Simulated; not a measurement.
# Pr4Ge4S8, r2SCAN: a self-consistent calculation at fixed positions

Program: an electronic-structure code (development build), plane waves with its own PAW datasets. The cell is a known structure type with other elements put in, then strained and with its atoms displaced. It was generated, and needn't be a real material.

## Input

Lengths are in Å, energies in eV and positions fractional. Keys for the starting density, mixing and convergence are left out.

```yaml
crystal:
  lattice:
    - [6.814774, 0.00548, -0.00643]
    - [0.006038, 7.510623, -0.001998]
    - [-1.084621, -0.002745, 7.055655]
  atoms:
    - { symbol: Pr, position: [0.819115, 0.02084, 0.221433] }
    - { symbol: Pr, position: [0.157485, 0.522434, 0.302616] }
    - { symbol: Pr, position: [0.191392, 0.930854, 0.828143] }
    - { symbol: Pr, position: [0.867165, 0.450628, 0.711356] }
    - { symbol: Ge, position: [0.486993, 0.164947, 0.479305] }
    - { symbol: Ge, position: [0.558193, 0.630934, 0.025226] }
    - { symbol: Ge, position: [0.571452, 0.82979, 0.549582] }
    - { symbol: Ge, position: [0.442453, 0.327839, 0.946586] }
    - { symbol: S, position: [0.376248, 0.611091, 0.725989] }
    - { symbol: S, position: [0.561989, 0.090085, 0.762586] }
    - { symbol: S, position: [0.565096, 0.354756, 0.230402] }
    - { symbol: S, position: [0.437236, 0.843647, 0.232538] }
    - { symbol: S, position: [0.056833, 0.21993, 0.490264] }
    - { symbol: S, position: [0.875326, 0.751268, 0.020401] }
    - { symbol: S, position: [0.918836, 0.758764, 0.540591] }
    - { symbol: S, position: [0.088297, 0.267711, 0.012097] }
kpoints:
  mp_grid: { grid: [3, 3, 3], shift: [0.0, 0.5, 0.0] }
magnetization:
  spin_polarized: false
scf:
  occupations: { method: fermi_dirac, width: 0.0384 }
  lower_state_search: standard
hamiltonian:
  pseudopotentials: { kind: paw }
  xc: r2scan
basis:
  ecutwfc: 500
```

## Result

- Free energy: -52260.6853 eV per cell, -3266.2928 eV per atom (its zero depends on the PAW datasets)
- Energy extrapolated to zero smearing: -52260.5204 eV per cell
- Valence electrons: 156
- k-points at the start of the run: 14
- Spin: not polarised

Electrons near each atom are the smooth valence density's integral over a sphere (radii in Å: Pr 1.40, Ge 1.40, S 1.32). The spheres may overlap, only waves up to 11 Å⁻¹ are summed, and the values aren't ionic charges.

| Atom | Electrons |
|---|---|
| Pr 1 | 10.45 |
| Pr 2 | 10.37 |
| Pr 3 | 10.37 |
| Pr 4 | 10.41 |
| Ge 5 | 13.23 |
| Ge 6 | 13.20 |
| Ge 7 | 13.07 |
| Ge 8 | 13.32 |
| S 9 | 5.42 |
| S 10 | 5.62 |
| S 11 | 5.63 |
| S 12 | 5.43 |
| S 13 | 5.40 |
| S 14 | 5.50 |
| S 15 | 5.47 |
| S 16 | 5.42 |

Long-wave Fourier components of the smooth valence density, as its integral over the cell times exp(-iG·r), in electrons:

| h k l | d, Å | Re | Im |
|---|---|---|---|
| 0 1 0 | 7.511 | -1.66 | 0.44 |
| 0 0 1 | 7.055 | 1.62 | 3.56 |
| 1 0 0 | 6.735 | -27.2 | 3.27 |
| 1 0 -1 | 5.292 | -5.76 | -2.21 |
| 0 1 -1 | 5.143 | -13.2 | 0.81 |
| 0 1 1 | 5.141 | -17.0 | -0.26 |
| 1 1 0 | 5.018 | -10.7 | 5.98 |
| 1 -1 0 | 5.010 | 5.29 | 3.32 |
| 1 0 1 | 4.537 | 1.06 | -6.73 |
| 1 1 -1 | 4.329 | 5.71 | -2.42 |
| 1 -1 -1 | 4.323 | 7.85 | -2.16 |
| 1 1 1 | 3.885 | 37.9 | -6.46 |
| 1 -1 1 | 3.882 | 43.5 | -9.99 |
| 0 2 0 | 3.755 | -7.48 | 3.71 |

This state isn't known to be the ground state.
